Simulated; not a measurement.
# O4YFeBi2, a composed functional: a self-consistent calculation at fixed positions

Program: an electronic-structure code (development build), plane waves with its own PAW datasets. The cell is a known structure type with other elements put in, at an estimated volume. It was generated, and needn't be a real material.

## Input

Lengths are in Å, energies in eV and positions fractional. Keys for the starting density, mixing and convergence are left out.

```yaml
crystal:
  lattice:
    - [3.718368, 0.0, 0.0]
    - [0.0, 3.718368, 0.0]
    - [0.0, 0.0, 8.582782]
  atoms:
    - { symbol: O, position: [0.5, 0.0, 0.846] }
    - { symbol: O, position: [0.0, 0.5, 0.846] }
    - { symbol: O, position: [0.5, 0.0, 0.154] }
    - { symbol: O, position: [0.0, 0.5, 0.154] }
    - { symbol: "Y", position: [0.0, 0.0, 0.0] }
    - { symbol: Fe, position: [0.0, 0.0, 0.5] }
    - { symbol: Bi, position: [0.5, 0.5, 0.7193] }
    - { symbol: Bi, position: [0.5, 0.5, 0.2807] }
kpoints:
  mp_grid: { grid: [5, 5, 2], shift: [0.0, 0.0, 0.5] }
magnetization:
  spin_polarized: false
scf:
  occupations: { method: fermi_dirac }
  lower_state_search: "off"
hamiltonian:
  pseudopotentials: { kind: paw }
  xc: { exchange: r2scan, correlation: pbesol }
basis:
  ecutwfc: 500
```

## Result

- Free energy: -35486.8122 eV per cell, -4435.8515 eV per atom (its zero depends on the PAW datasets)
- Energy extrapolated to zero smearing: -35486.7127 eV per cell
- Valence electrons: 81
- k-points at the start of the run: 6
- Spin: not polarised

Electrons near each atom are the smooth valence density's integral over a sphere (radii in Å: O 0.95, Y 1.40, Fe 1.40, Bi 1.40). The spheres may overlap, only waves up to 11 Å⁻¹ are summed, and the values aren't ionic charges.

| Atom | Electrons |
|---|---|
| O 1 | 5.85 |
| O 2 | 5.85 |
| O 3 | 5.85 |
| O 4 | 5.85 |
| Y 5 | 9.14 |
| Fe 6 | 15.09 |
| Bi 7 | 12.92 |
| Bi 8 | 12.92 |

Long-wave Fourier components of the smooth valence density, as its integral over the cell times exp(-iG·r), in electrons:

| h k l | d, Å | Re | Im |
|---|---|---|---|
| 0 0 1 | 8.583 | 2.54 | 0.00 |
| 0 0 2 | 4.291 | -6.20 | 0.00 |
| 0 1 0 | 3.718 | 0.24 | 0.00 |
| 1 0 0 | 3.718 | 0.24 | 0.00 |
| 0 1 1 | 3.412 | -2.55 | 0.00 |
| 0 1 -1 | 3.412 | -2.55 | 0.00 |
| 1 0 1 | 3.412 | -2.55 | 0.00 |
| 1 0 -1 | 3.412 | -2.55 | 0.00 |
| 0 0 3 | 2.861 | -15.1 | 0.00 |
| 0 1 2 | 2.810 | 29.5 | 0.00 |
| 0 1 -2 | 2.810 | 29.5 | 0.00 |
| 1 0 2 | 2.810 | 29.5 | 0.00 |
| 1 0 -2 | 2.810 | 29.5 | 0.00 |
| 1 1 0 | 2.629 | 11.8 | 0.00 |

This state isn't known to be the ground state.
